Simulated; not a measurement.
# Se2ErRb, a composed functional: a self-consistent calculation at fixed positions

Program: an electronic-structure code (development build), plane waves with its own PAW datasets. The cell matches entry 4318777 of the Crystallography Open Database, at 0.987 times its volume per atom.

## Input

Lengths are in Å, energies in eV and positions fractional. Keys for the starting density, mixing and convergence are left out.

```yaml
crystal:
  lattice:
    - [4.136261, 0.0, 0.0]
    - [-2.068131, 3.582111, 0.0]
    - [0.0, -2.388071, 7.824923]
  atoms:
    - { symbol: Se, position: [0.2322, 0.4644, 0.6966] }
    - { symbol: Se, position: [0.7678, 0.5356, 0.3034] }
    - { symbol: Er, position: [0.5, 0.0, 0.5] }
    - { symbol: Rb, position: [0.0, 0.0, 0.0] }
kpoints:
  mp_grid: { grid: [5, 5, 3], shift: [0.0, 0.0, 0.0] }
magnetization:
  spin_polarized: false
scf:
  occupations: { method: fermi_dirac }
  lower_state_search: "off"
hamiltonian:
  pseudopotentials: { kind: paw }
  xc: { exchange: { slater: 0.21, rpw86: 0.79 }, correlation: lda }
basis:
  ecutwfc: 420
```

## Result

- Free energy: -26485.9837 eV per cell, -6621.4959 eV per atom (its zero depends on the PAW datasets)
- Energy extrapolated to zero smearing: -26485.7079 eV per cell
- Valence electrons: 63
- k-points at the start of the run: 24
- Spin: not polarised

Electrons near each atom are the smooth valence density's integral over a sphere (radii in Å: Se 1.40, Er 1.40, Rb 1.40). The spheres may overlap, only waves up to 11 Å⁻¹ are summed, and the values aren't ionic charges.

| Atom | Electrons |
|---|---|
| Se 1 | 15.14 |
| Se 2 | 15.14 |
| Er 3 | 19.98 |
| Rb 4 | 7.49 |

Long-wave Fourier components of the smooth valence density, as its integral over the cell times exp(-iG·r), in electrons:

| h k l | d, Å | Re | Im |
|---|---|---|---|
| 0 0 1 | 7.825 | -22.5 | 0.00 |
| 0 0 2 | 3.913 | 2.25 | 0.00 |
| 0 1 -1 | 3.541 | -8.20 | 0.00 |
| 1 -1 0 | 3.541 | -8.20 | 0.00 |
| 1 0 0 | 3.541 | -8.20 | 0.00 |
| 0 1 0 | 3.426 | -2.64 | 0.00 |
| 1 0 -1 | 3.426 | -2.64 | 0.00 |
| 1 -1 1 | 3.426 | -2.64 | 0.00 |
| 0 1 -2 | 3.058 | 39.1 | 0.00 |
| 1 0 1 | 3.058 | 39.1 | 0.00 |
| 1 -1 -1 | 3.058 | 39.1 | 0.00 |
| 0 1 1 | 2.848 | 1.09 | 0.00 |
| 1 0 -2 | 2.848 | 1.09 | 0.00 |
| 1 -1 2 | 2.848 | 1.09 | 0.00 |

This state isn't known to be the ground state.
